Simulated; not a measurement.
# VIr3, PBEsol: a self-consistent calculation at fixed positions

Program: an electronic-structure code (development build), plane waves with its own PAW datasets. The cell matches entry 1538096 of the Crystallography Open Database, at 0.994 times its volume per atom.

## Input

Lengths are in Å, energies in eV and positions fractional. Keys for the starting density, mixing and convergence are left out.

```yaml
crystal:
  lattice:
    - [3.80189444, 0.0, 0.0]
    - [0.0, 3.80189444, 0.0]
    - [0.0, 0.0, 3.80189444]
  atoms:
    - { symbol: V, position: [0.0, 0.0, 0.0] }
    - { symbol: Ir, position: [0.0, 0.5, 0.5] }
    - { symbol: Ir, position: [0.5, 0.0, 0.5] }
    - { symbol: Ir, position: [0.5, 0.5, 0.0] }
kpoints:
  mp_grid: { grid: [5, 5, 5], shift: [0.0, 0.0, 0.0] }
magnetization:
  spin_polarized: false
scf:
  occupations: { method: fermi_dirac }
  lower_state_search: "off"
hamiltonian:
  pseudopotentials: { kind: paw }
  xc: pbesol
basis:
  ecutwfc: 420
```

## Result

- Free energy: -38284.3886 eV per cell, -9571.0971 eV per atom (its zero depends on the PAW datasets)
- Energy extrapolated to zero smearing: -38284.3377 eV per cell
- Valence electrons: 64
- k-points at the start of the run: 10
- Spin: not polarised

Electrons near each atom are the smooth valence density's integral over a sphere (radii in Å: V 1.40, Ir 1.40). The spheres may overlap, only waves up to 11 Å⁻¹ are summed, and the values aren't ionic charges.

| Atom | Electrons |
|---|---|
| V 1 | 12.55 |
| Ir 2 | 16.28 |
| Ir 3 | 16.28 |
| Ir 4 | 16.28 |

Long-wave Fourier components of the smooth valence density, as its integral over the cell times exp(-iG·r), in electrons:

| h k l | d, Å | Re | Im |
|---|---|---|---|
| 0 0 1 | 3.802 | -2.36 | 0.00 |
| 0 1 0 | 3.802 | -2.36 | 0.00 |
| 1 0 0 | 3.802 | -2.36 | 0.00 |
| 0 1 1 | 2.688 | -1.20 | 0.00 |
| 0 1 -1 | 2.688 | -1.20 | 0.00 |
| 1 0 1 | 2.688 | -1.20 | 0.00 |
| 1 0 -1 | 2.688 | -1.20 | 0.00 |
| 1 1 0 | 2.688 | -1.20 | 0.00 |
| 1 -1 0 | 2.688 | -1.20 | 0.00 |
| 1 1 1 | 2.195 | 26.1 | 0.00 |
| 1 1 -1 | 2.195 | 26.1 | 0.00 |
| 1 -1 1 | 2.195 | 26.1 | 0.00 |
| 1 -1 -1 | 2.195 | 26.1 | 0.00 |
| 0 0 2 | 1.901 | 20.6 | 0.00 |

This state isn't known to be the ground state.
